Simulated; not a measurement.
# La3Mg, a composed functional: a self-consistent calculation at fixed positions

Program: an electronic-structure code (development build), plane waves with its own PAW datasets. The cell is a known structure type with other elements put in, at an estimated volume. It was generated, and needn't be a real material.

## Input

Lengths are in Å, energies in eV and positions fractional. Keys for the starting density, mixing and convergence are left out.

```yaml
crystal:
  lattice:
    - [4.939893, 0.0, 0.0]
    - [0.0, 4.939893, 0.0]
    - [0.0, 0.0, 4.939893]
  atoms:
    - { symbol: La, position: [0.0, 0.5, 0.5] }
    - { symbol: La, position: [0.5, 0.0, 0.5] }
    - { symbol: La, position: [0.5, 0.5, 0.0] }
    - { symbol: Mg, position: [0.0, 0.0, 0.0] }
kpoints:
  mp_grid: { grid: [2, 2, 2], shift: [0, 0, 0] }
magnetization:
  spin_polarized: false
scf:
  occupations: { method: fermi_dirac }
hamiltonian:
  pseudopotentials: { kind: paw }
  xc:
    exchange: pbe
    correlation: pbe
    exx: [{ coeff: 0.328, omega: 0.77 }, { coeff: 0.13 }]
basis:
  ecutwfc: 420
```

## Result

The hybrid ran on the mesh above. Its free energy and density were then corrected to a 4×4×4 mesh, by adding the change that a PBE run showed between the two meshes.

- Free energy: -20689.7263 eV per cell, -5172.4316 eV per atom (its zero depends on the PAW datasets)
- Valence electrons: 43
- k-points at the start of the run: 4
- Spin: not polarised

Electrons near each atom are the smooth valence density's integral over a sphere (radii in Å: La 1.40, Mg 1.40). The spheres may overlap, only waves up to 11 Å⁻¹ are summed, and the values aren't ionic charges.

| Atom | Electrons |
|---|---|
| La 1 | 8.31 |
| La 2 | 8.31 |
| La 3 | 8.31 |
| Mg 4 | 8.98 |

Long-wave Fourier components of the smooth valence density, as its integral over the cell times exp(-iG·r), in electrons:

| h k l | d, Å | Re | Im |
|---|---|---|---|
| 0 0 1 | 4.940 | 1.32 | 0.00 |
| 0 1 0 | 4.940 | 1.32 | 0.00 |
| 1 0 0 | 4.940 | 1.32 | 0.00 |
| 0 1 1 | 3.493 | 2.63 | 0.00 |
| 0 1 -1 | 3.493 | 2.63 | 0.00 |
| 1 0 1 | 3.493 | 2.63 | 0.00 |
| 1 0 -1 | 3.493 | 2.63 | 0.00 |
| 1 1 0 | 3.493 | 2.63 | 0.00 |
| 1 -1 0 | 3.493 | 2.63 | 0.00 |
| 1 1 1 | 2.852 | 17.7 | 0.00 |
| 1 1 -1 | 2.852 | 17.7 | 0.00 |
| 1 -1 1 | 2.852 | 17.7 | 0.00 |
| 1 -1 -1 | 2.852 | 17.7 | 0.00 |
| 0 0 2 | 2.470 | 14.3 | 0.00 |

This state isn't known to be the ground state.
